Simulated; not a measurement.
# Mo4Si4, PBE with spin-orbit coupling: a self-consistent calculation at fixed positions

Program: an electronic-structure code (development build), plane waves with its own PAW datasets. The cell is a known structure type with other elements put in, at an estimated volume. It was generated, and needn't be a real material.

## Input

Lengths are in Å, energies in eV and positions fractional. Keys for the starting density, mixing and convergence are left out.

```yaml
crystal:
  lattice:
    - [3.630437, 0.0, 0.0]
    - [0.0, 6.514317, 0.0]
    - [0.0, 0.0, 4.990095]
  atoms:
    - { symbol: Mo, position: [0.0, 0.5, 0.0] }
    - { symbol: Mo, position: [0.5, 0.5, 0.5] }
    - { symbol: Si, position: [0.0, 0.766, 0.625] }
    - { symbol: Si, position: [0.0, 0.234, 0.625] }
    - { symbol: Si, position: [0.5, 0.288, 0.078] }
    - { symbol: Si, position: [0.5, 0.712, 0.078] }
    - { symbol: Mo, position: [0.5, 0.0, 0.5] }
    - { symbol: Mo, position: [0.0, 0.0, 0.0] }
kpoints:
  mp_grid: { grid: [5, 3, 4], shift: [0.5, 0.0, 0.0] }
magnetization:
  noncollinear: true
  spin_orbit: true
scf:
  occupations: { method: fermi_dirac }
hamiltonian:
  pseudopotentials: { kind: paw_fr }
  xc: pbe
basis:
  ecutwfc: 420
```

## Result

- Free energy: -22371.5605 eV per cell, -2796.4451 eV per atom (its zero depends on the PAW datasets)
- Energy extrapolated to zero smearing: -22371.4505 eV per cell
- Valence electrons: 72
- k-points at the start of the run: 18
- Spin: spinor wavefunctions, with every site's spin moment under 0.01 μB

Electrons near each atom are the smooth valence density's integral over a sphere (radii in Å: Mo 1.40, Si 1.40). The spheres may overlap, only waves up to 11 Å⁻¹ are summed, and the values aren't ionic charges.

| Atom | Electrons |
|---|---|
| Mo 1 | 13.32 |
| Mo 2 | 12.79 |
| Si 3 | 3.95 |
| Si 4 | 3.95 |
| Si 5 | 3.98 |
| Si 6 | 3.98 |
| Mo 7 | 12.83 |
| Mo 8 | 12.81 |

Long-wave Fourier components of the smooth valence density, as its integral over the cell times exp(-iG·r), in electrons:

| h k l | d, Å | Re | Im |
|---|---|---|---|
| 0 1 0 | 6.514 | -0.88 | 0.00 |
| 0 0 1 | 4.990 | 0.91 | 1.21 |
| 0 1 1 | 3.961 | -1.16 | 0.82 |
| 0 1 -1 | 3.961 | -1.16 | -0.82 |
| 1 0 0 | 3.630 | 0.09 | 0.00 |
| 0 2 0 | 3.257 | 28.4 | 0.00 |
| 1 1 0 | 3.171 | 0.82 | 0.00 |
| 1 -1 0 | 3.171 | 0.82 | 0.00 |
| 1 0 1 | 2.936 | 27.1 | 2.50 |
| 1 0 -1 | 2.936 | 27.1 | -2.50 |
| 0 2 1 | 2.728 | -0.02 | -0.39 |
| 0 2 -1 | 2.728 | -0.02 | 0.39 |
| 1 1 1 | 2.676 | 0.16 | -0.07 |
| 1 1 -1 | 2.676 | 0.16 | 0.07 |

This state isn't known to be the ground state.
